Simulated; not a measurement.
# Rb2Li2Cr2O8, revPBE: a self-consistent calculation at fixed positions

Program: an electronic-structure code (development build), plane waves with its own PAW datasets. The cell is strained, with displaced atoms. It was generated, and needn't be a real material.

## Input

Lengths are in Å, energies in eV and positions fractional. Keys for the starting density, mixing and convergence are left out.

```yaml
crystal:
  lattice:
    - [2.745405, 4.758667, 0.025751]
    - [-2.768612, 4.772066, 0.001349]
    - [0.040768, 0.026139, 9.265561]
  atoms:
    - { symbol: Rb, position: [0.999174, 0.003957, 0.996831] }
    - { symbol: Rb, position: [0.990307, 0.00758, 0.498744] }
    - { symbol: Li, position: [0.329446, 0.329713, 0.188352] }
    - { symbol: Li, position: [0.655088, 0.665438, 0.683575] }
    - { symbol: Cr, position: [0.330391, 0.331179, 0.78502] }
    - { symbol: Cr, position: [0.680082, 0.661515, 0.28927] }
    - { symbol: O, position: [0.322002, 0.339734, 0.966538] }
    - { symbol: O, position: [0.674195, 0.665342, 0.470107] }
    - { symbol: O, position: [0.399834, 0.966914, 0.233265] }
    - { symbol: O, position: [0.030181, 0.371828, 0.729736] }
    - { symbol: O, position: [0.631006, 0.405498, 0.236154] }
    - { symbol: O, position: [0.588829, 0.024104, 0.727306] }
    - { symbol: O, position: [0.958481, 0.636216, 0.233774] }
    - { symbol: O, position: [0.369186, 0.592066, 0.740941] }
kpoints:
  mp_grid: { grid: [4, 4, 2], shift: [0.5, 0.0, 0.5] }
magnetization:
  spin_polarized: false
scf:
  occupations: { method: fermi_dirac, width: 0.0171 }
  lower_state_search: "off"
hamiltonian:
  pseudopotentials: { kind: paw }
  xc: revpbe
basis:
  ecutwfc: 420
```

## Result

- Free energy: -18275.6079 eV per cell, -1305.4006 eV per atom (its zero depends on the PAW datasets)
- Energy extrapolated to zero smearing: -18275.6079 eV per cell
- Valence electrons: 100
- k-points at the start of the run: 16
- Spin: not polarised

Electrons near each atom are the smooth valence density's integral over a sphere (radii in Å: Rb 1.40, Li 1.40, Cr 1.40, O 0.95). The spheres may overlap, only waves up to 11 Å⁻¹ are summed, and the values aren't ionic charges.

| Atom | Electrons |
|---|---|
| Rb 1 | 7.45 |
| Rb 2 | 7.45 |
| Li 3 | 3.56 |
| Li 4 | 3.81 |
| Cr 5 | 16.88 |
| Cr 6 | 17.02 |
| O 7 | 5.67 |
| O 8 | 5.68 |
| O 9 | 5.67 |
| O 10 | 5.72 |
| O 11 | 5.72 |
| O 12 | 5.71 |
| O 13 | 5.84 |
| O 14 | 5.76 |

Long-wave Fourier components of the smooth valence density, as the integral over the cell of the density times exp(-iG·r), in electrons:

| h k l | d, Å | Re | Im |
|---|---|---|---|
| 0 0 1 | 9.265 | -0.63 | 0.25 |
| 0 1 0 | 4.783 | -12.6 | -0.26 |
| 1 1 0 | 4.765 | -13.8 | -0.60 |
| 1 0 0 | 4.763 | -10.9 | 0.65 |
| 0 0 2 | 4.633 | -32.7 | 4.74 |
| 0 1 -1 | 4.258 | -20.4 | -14.0 |
| 1 0 1 | 4.254 | 21.7 | -16.4 |
| 1 1 1 | 4.247 | -19.4 | 14.0 |
| 0 1 1 | 4.242 | 20.3 | -13.8 |
| 1 1 -1 | 4.228 | 20.7 | 14.0 |
| 1 0 -1 | 4.218 | -21.3 | -14.7 |
| 1 0 2 | 3.338 | 19.9 | -2.68 |
| 0 1 -2 | 3.336 | 20.4 | 4.33 |
| 1 1 2 | 3.331 | 20.4 | -2.77 |

This state isn't known to be the ground state. Spin polarisation was switched off, and a magnetic state may lie much lower.
